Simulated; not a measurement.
# Hg2Cl4, PBE with spin-orbit coupling: a self-consistent calculation at fixed positions

Program: an electronic-structure code (development build), plane waves with its own PAW datasets. The cell is a known structure type with other elements put in, then strained and with its atoms displaced. It was generated, and needn't be a real material.

## Input

Lengths are in Å, energies in eV and positions fractional. Keys for the starting density, mixing and convergence are left out.

```yaml
crystal:
  lattice:
    - [2.136443, 3.21504, 0.020758]
    - [2.251769, -3.293664, 0.00422]
    - [-0.06659, -0.030057, -11.396302]
  atoms:
    - { symbol: Hg, position: [0.33528, 0.624146, 0.012631] }
    - { symbol: Hg, position: [0.652038, 0.356462, 0.509478] }
    - { symbol: Cl, position: [0.008707, 0.949936, 0.886677] }
    - { symbol: Cl, position: [0.933755, 0.077525, 0.362954] }
    - { symbol: Cl, position: [0.354473, 0.584084, 0.640301] }
    - { symbol: Cl, position: [0.624386, 0.395288, 0.133775] }
kpoints:
  mp_grid: { grid: [5, 5, 2], shift: [0.0, 0.0, 0.5] }
magnetization:
  noncollinear: true
  spin_orbit: true
scf:
  occupations: { method: fermi_dirac, width: 0.0505 }
hamiltonian:
  pseudopotentials: { kind: paw_fr }
  xc: pbe
basis:
  ecutwfc: 420
```

## Result

- Free energy: -32029.1917 eV per cell, -5338.1986 eV per atom (its zero depends on the PAW datasets)
- Energy extrapolated to zero smearing: -32029.1917 eV per cell
- Valence electrons: 68
- k-points at the start of the run: 25
- Spin: spinor wavefunctions, with every site's spin moment under 0.01 μB

Electrons near each atom are the smooth valence density's integral over a sphere (radii in Å: Hg 1.40, Cl 1.28). The spheres may overlap, only waves up to 11 Å⁻¹ are summed, and the values aren't ionic charges.

| Atom | Electrons |
|---|---|
| Hg 1 | 18.62 |
| Hg 2 | 18.53 |
| Cl 3 | 6.16 |
| Cl 4 | 6.14 |
| Cl 5 | 6.23 |
| Cl 6 | 6.34 |

Long-wave Fourier components of the smooth valence density, as the integral over the cell of the density times exp(-iG·r), in electrons:

| h k l | d, Å | Re | Im |
|---|---|---|---|
| 0 0 1 | 11.396 | 0.89 | -0.91 |
| 0 0 2 | 5.698 | 32.2 | -4.69 |
| 0 0 3 | 3.799 | 1.56 | 0.07 |
| 0 1 0 | 3.698 | -18.3 | -2.35 |
| 1 0 0 | 3.578 | -12.8 | 0.52 |
| 0 1 -1 | 3.525 | 3.91 | 20.1 |
| 0 1 1 | 3.511 | -4.99 | 19.6 |
| 1 0 -1 | 3.426 | -3.22 | -20.3 |
| 1 0 1 | 3.401 | 5.62 | -19.9 |
| 1 -1 0 | 3.253 | 0.19 | 1.79 |
| 1 -1 -1 | 3.132 | 2.40 | 16.5 |
| 1 -1 1 | 3.123 | 0.98 | 17.6 |
| 0 1 -2 | 3.112 | -16.3 | -15.8 |
| 0 1 2 | 3.093 | -15.4 | 14.1 |

This state isn't known to be the ground state.
